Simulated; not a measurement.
# Cu4Te6Hf2, PBE: a self-consistent calculation at fixed positions

Program: an electronic-structure code (development build), plane waves with its own PAW datasets. The cell is strained, with displaced atoms. It was generated, and needn't be a real material.

## Input

Lengths are in Å, energies in eV and positions fractional. Keys for the starting density, mixing and convergence are left out.

```yaml
crystal:
  lattice:
    - [-0.028689, 4.013889, 0.01616]
    - [10.068917, -2.078376, 0.1019]
    - [0.817888, -0.034904, -7.102783]
  atoms:
    - { symbol: Cu, position: [0.894912, 0.913936, 0.138993] }
    - { symbol: Cu, position: [0.069945, 0.088133, 0.828309] }
    - { symbol: Te, position: [0.449952, 0.837335, 0.361666] }
    - { symbol: Te, position: [0.637276, 0.176839, 0.610798] }
    - { symbol: Te, position: [0.257736, 0.506284, 0.774658] }
    - { symbol: Te, position: [0.761546, 0.504826, 0.221661] }
    - { symbol: Cu, position: [0.307411, 0.561879, 0.465333] }
    - { symbol: Cu, position: [0.738857, 0.432378, 0.570475] }
    - { symbol: Te, position: [0.880351, 0.829801, 0.82428] }
    - { symbol: Te, position: [0.059694, 0.177844, 0.149917] }
    - { symbol: Hf, position: [0.354766, 0.703058, 0.071245] }
    - { symbol: Hf, position: [0.604674, 0.277436, 0.979166] }
kpoints:
  mp_grid: { grid: [5, 2, 3], shift: [0.0, 0.5, 0.0] }
magnetization:
  spin_polarized: false
scf:
  occupations: { method: fermi_dirac }
  lower_state_search: "off"
hamiltonian:
  pseudopotentials: { kind: paw }
  xc: pbe
basis:
  ecutwfc: 420
```

## Result

- Free energy: -99825.9202 eV per cell, -8318.8267 eV per atom (its zero depends on the PAW datasets)
- Energy extrapolated to zero smearing: -99825.8959 eV per cell
- Valence electrons: 224
- k-points at the start of the run: 15
- Spin: not polarised

Electrons near each atom are the smooth valence density's integral over a sphere (radii in Å: Cu 1.40, Te 1.40, Hf 1.40). The spheres may overlap, only waves up to 11 Å⁻¹ are summed, and the values aren't ionic charges.

| Atom | Electrons |
|---|---|
| Cu 1 | 18.78 |
| Cu 2 | 18.63 |
| Te 3 | 14.31 |
| Te 4 | 14.20 |
| Te 5 | 14.37 |
| Te 6 | 14.26 |
| Cu 7 | 18.85 |
| Cu 8 | 18.78 |
| Te 9 | 14.27 |
| Te 10 | 14.53 |
| Hf 11 | 24.03 |
| Hf 12 | 24.16 |

Long-wave Fourier components of the smooth valence density, as its integral over the cell times exp(-iG·r), in electrons:

| h k l | d, Å | Re | Im |
|---|---|---|---|
| 0 1 0 | 10.001 | -15.5 | -1.42 |
| 0 0 1 | 7.111 | 30.6 | -1.71 |
| 0 1 1 | 6.101 | 58.2 | -0.83 |
| 0 1 -1 | 5.531 | 1.83 | -0.96 |
| 0 2 0 | 5.000 | -2.82 | -3.95 |
| 0 2 1 | 4.305 | -33.9 | 5.58 |
| 1 -1 0 | 3.945 | 4.01 | 12.2 |
| 1 0 0 | 3.925 | -6.86 | 9.13 |
| 0 2 -1 | 3.905 | -49.0 | -8.88 |
| 0 0 2 | 3.556 | 13.3 | -19.9 |
| 1 -1 -1 | 3.492 | 12.8 | -8.51 |
| 0 1 2 | 3.465 | -31.1 | -1.60 |
| 1 -2 0 | 3.459 | 78.0 | 0.15 |
| 1 0 1 | 3.454 | 15.4 | 6.05 |

This state isn't known to be the ground state.
